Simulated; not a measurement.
# BeSnB2O6, revPBE: a self-consistent calculation at fixed positions

Program: an electronic-structure code (development build), plane waves with its own PAW datasets. The cell is a known structure type with other elements put in, then strained and with its atoms displaced. It was generated, and needn't be a real material.

## Input

Lengths are in Å, energies in eV and positions fractional. Keys for the starting density, mixing and convergence are left out.

```yaml
crystal:
  lattice:
    - [2.277726, 3.885924, -0.083043]
    - [-2.284012, 3.889553, -0.11315]
    - [-2.248699, 1.172748, 4.79725]
  atoms:
    - { symbol: Be, position: [0.982244, 0.03075, 0.017355] }
    - { symbol: Sn, position: [0.521228, 0.9878, 0.479584] }
    - { symbol: B, position: [0.242438, 0.532553, 0.7026] }
    - { symbol: B, position: [0.786591, 0.470476, 0.28826] }
    - { symbol: O, position: [0.505622, 0.207678, 0.71975] }
    - { symbol: O, position: [0.300447, 0.771692, 0.72409] }
    - { symbol: O, position: [0.941742, 0.550506, 0.727534] }
    - { symbol: O, position: [0.463295, 0.743969, 0.271436] }
    - { symbol: O, position: [0.709108, 0.248295, 0.268637] }
    - { symbol: O, position: [0.062663, 0.450601, 0.273078] }
kpoints:
  mp_grid: { grid: [5, 5, 4], shift: [0.0, 0.0, 0.5] }
magnetization:
  spin_polarized: false
scf:
  occupations: { method: cold, width: 0.0249 }
  lower_state_search: "off"
hamiltonian:
  pseudopotentials: { kind: paw }
  xc: revpbe
basis:
  ecutwfc: 420
```

## Result

- Free energy: -9847.8693 eV per cell, -984.7869 eV per atom (its zero depends on the PAW datasets)
- Energy extrapolated to zero smearing: -9847.8693 eV per cell
- Valence electrons: 58
- k-points at the start of the run: 50
- Spin: not polarised

Electrons near each atom are the smooth valence density's integral over a sphere (radii in Å: Be 1.31, Sn 1.40, B 1.15, O 0.95). The spheres may overlap, only waves up to 11 Å⁻¹ are summed, and the values aren't ionic charges.

| Atom | Electrons |
|---|---|
| Be 1 | 1.28 |
| Sn 2 | 13.98 |
| B 3 | 6.34 |
| B 4 | 7.02 |
| O 5 | 6.05 |
| O 6 | 6.08 |
| O 7 | 6.06 |
| O 8 | 6.03 |
| O 9 | 6.16 |
| O 10 | 6.14 |

Long-wave Fourier components of the smooth valence density, as its integral over the cell times exp(-iG·r), in electrons:

| h k l | d, Å | Re | Im |
|---|---|---|---|
| 0 0 1 | 4.840 | -15.6 | -1.49 |
| 1 1 0 | 3.801 | -9.16 | -0.22 |
| 1 0 0 | 3.781 | -11.8 | 0.25 |
| 0 1 1 | 3.763 | -10.7 | 0.06 |
| 0 1 0 | 3.515 | -0.87 | 0.79 |
| 1 0 -1 | 3.478 | 2.52 | -1.16 |
| 1 1 1 | 3.354 | 1.38 | -2.05 |
| 1 1 -1 | 2.722 | 14.2 | 0.66 |
| 1 0 1 | 2.648 | 13.6 | -0.15 |
| 0 1 2 | 2.620 | 15.3 | 1.60 |
| 0 0 2 | 2.420 | -17.1 | 0.85 |
| 0 1 -1 | 2.380 | -2.49 | -1.27 |
| 1 0 -2 | 2.352 | -2.11 | 2.46 |
| 1 -1 -1 | 2.281 | -0.62 | -1.68 |

This state isn't known to be the ground state.
